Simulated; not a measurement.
# Be2Te3Er, PBE: a self-consistent calculation at fixed positions

Program: an electronic-structure code (development build), plane waves with its own PAW datasets. The cell is a stack of two films. It was generated, and needn't be a real material.

## Input

Lengths are in Å, energies in eV and positions fractional. Keys for the starting density, mixing and convergence are left out.

```yaml
crystal:
  lattice:
    - [4.158925, 0.016938, -0.029727]
    - [2.094131, 3.617561, -0.021146]
    - [-0.073206, -0.017865, 10.221212]
  atoms:
    - { symbol: Be, position: [0.687324, 0.283653, 0.101777] }
    - { symbol: Be, position: [0.013163, 0.603442, 0.397112] }
    - { symbol: Te, position: [0.027363, 0.582508, 0.176426] }
    - { symbol: Te, position: [0.352283, 0.928009, 0.461091] }
    - { symbol: Er, position: [0.879355, 0.496494, 0.710545] }
    - { symbol: Te, position: [0.501916, 0.210883, 0.905965] }
kpoints:
  mp_grid: { grid: [5, 5, 2], shift: [0.5, 0.5, 0.0] }
magnetization:
  spin_polarized: false
scf:
  occupations: { method: gaussian, width: 0.1014 }
  lower_state_search: "off"
hamiltonian:
  pseudopotentials: { kind: paw }
  xc: pbe
basis:
  ecutwfc: 420
```

## Result

- Free energy: -33213.8596 eV per cell, -5535.6433 eV per atom (its zero depends on the PAW datasets)
- Energy extrapolated to zero smearing: -33213.7589 eV per cell
- Valence electrons: 74
- k-points at the start of the run: 26
- Spin: not polarised

Electrons near each atom are the smooth valence density's integral over a sphere (radii in Å: Be 1.31, Te 1.40, Er 1.40). The spheres may overlap, only waves up to 11 Å⁻¹ are summed, and the values aren't ionic charges.

| Atom | Electrons |
|---|---|
| Be 1 | 1.96 |
| Be 2 | 1.99 |
| Te 3 | 14.29 |
| Te 4 | 14.22 |
| Er 5 | 19.98 |
| Te 6 | 14.31 |

Long-wave Fourier components of the smooth valence density, as its integral over the cell times exp(-iG·r), in electrons:

| h k l | d, Å | Re | Im |
|---|---|---|---|
| 0 0 1 | 10.220 | -0.41 | 9.43 |
| 0 0 2 | 5.110 | -7.01 | -0.86 |
| 1 1 0 | 3.616 | -24.4 | -3.84 |
| 0 1 0 | 3.609 | -14.0 | -1.06 |
| 1 0 0 | 3.591 | 5.53 | 1.37 |
| 1 1 -1 | 3.424 | -8.83 | 28.5 |
| 0 0 3 | 3.407 | -9.52 | -7.60 |
| 0 1 -1 | 3.407 | -18.4 | -3.87 |
| 0 1 1 | 3.399 | 4.74 | -18.9 |
| 1 0 -1 | 3.399 | 12.1 | 8.10 |
| 1 1 1 | 3.394 | 9.02 | 19.2 |
| 1 0 1 | 3.377 | -15.3 | 2.58 |
| 1 1 -2 | 2.972 | 15.7 | -6.21 |
| 1 0 -2 | 2.953 | -30.5 | 8.55 |

This state isn't known to be the ground state.
